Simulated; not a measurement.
# O6Ba2MoCo, PBE +U: a self-consistent calculation at fixed positions

Program: an electronic-structure code (development build), plane waves with its own PAW datasets. The cell is strained, with displaced atoms. It was generated, and needn't be a real material.

## Input

Lengths are in Å, energies in eV and positions fractional. Keys for the starting density, mixing and convergence are left out.

```yaml
crystal:
  lattice:
    - [0.042034, 4.021439, 4.034002]
    - [4.09055, 0.011708, 4.064328]
    - [4.103858, 4.065074, -0.0016]
  atoms:
    - { symbol: O, position: [0.749534, 0.238407, 0.270518] }
    - { symbol: O, position: [0.245041, 0.746786, 0.287725] }
    - { symbol: O, position: [0.253251, 0.742173, 0.753918] }
    - { symbol: O, position: [0.735892, 0.297471, 0.730638] }
    - { symbol: O, position: [0.263471, 0.268214, 0.751409] }
    - { symbol: O, position: [0.749289, 0.713678, 0.267557] }
    - { symbol: Ba, position: [0.243165, 0.282868, 0.235681] }
    - { symbol: Ba, position: [0.739294, 0.739493, 0.750828] }
    - { symbol: Mo, position: [0.4861, 0.485394, 0.501735] }
    - { symbol: Co, position: [0.99925, 0.006282, 0.985216] }
kpoints:
  mp_grid: { grid: [4, 4, 4], shift: [0.5, 0.5, 0.0] }
magnetization:
  spin_polarized: true
scf:
  occupations: { method: fermi_dirac }
hamiltonian:
  pseudopotentials: { kind: paw }
  xc: pbe
  hubbard:
    projectors: all-electron-ortho-atomic
    sites:
      - { species: Co, l: d, u_eff: 1.6 }
      - { species: Mo, l: d, u_eff: 3.72 }
total_charge: 1
basis:
  ecutwfc: 420
```

## Result

- Free energy: -25398.3423 eV per cell, -2539.8342 eV per atom (its zero depends on the PAW datasets)
- Energy extrapolated to zero smearing: -25398.3027 eV per cell
- Valence electrons: 86
- k-points at the start of the run: 32
- Spin: collinear
- Total spin moment of the cell: about 3.9 μB

Electrons near each atom are the smooth valence density's integral over a sphere (radii in Å: O 0.95, Ba 1.40, Mo 1.40, Co 1.39). The spheres may overlap, only waves up to 11 Å⁻¹ are summed, and the values aren't ionic charges. The spin moments are the program's own, from other spheres that don't overlap.

| Atom | Electrons | Spin moment, μB |
|---|---|---|
| O 1 | 5.65 | 0.12 |
| O 2 | 5.70 | 0.07 |
| O 3 | 5.62 | 0.30 |
| O 4 | 5.67 | 0.14 |
| O 5 | 5.76 | 0.07 |
| O 6 | 5.63 | 0.18 |
| Ba 7 | 7.38 | 0.00 |
| Ba 8 | 7.37 | 0.00 |
| Mo 9 | 13.68 | 0.01 |
| Co 10 | 16.17 | 2.80 |

Long-wave Fourier components of the smooth valence density, as its integral over the cell times exp(-iG·r), in electrons:

| h k l | d, Å | Re | Im |
|---|---|---|---|
| 0 0 1 | 4.704 | 1.65 | 1.65 |
| 1 1 1 | 4.701 | 2.93 | -0.59 |
| 0 1 0 | 4.684 | -0.87 | -1.22 |
| 1 0 0 | 4.637 | 3.16 | -0.74 |
| 0 1 1 | 4.076 | 22.8 | -0.05 |
| 1 1 0 | 4.050 | 23.1 | 0.94 |
| 1 0 1 | 4.037 | 23.1 | -0.88 |
| 1 1 2 | 2.888 | 17.0 | 5.09 |
| 1 2 1 | 2.883 | 16.6 | -0.96 |
| 0 1 -1 | 2.871 | 17.1 | -0.68 |
| 1 0 -1 | 2.863 | 16.5 | -0.04 |
| 1 -1 0 | 2.849 | 16.7 | -0.66 |
| 2 1 1 | 2.848 | 16.5 | 4.15 |
| 1 2 2 | 2.466 | 2.30 | 0.00 |

This state isn't known to be the ground state.
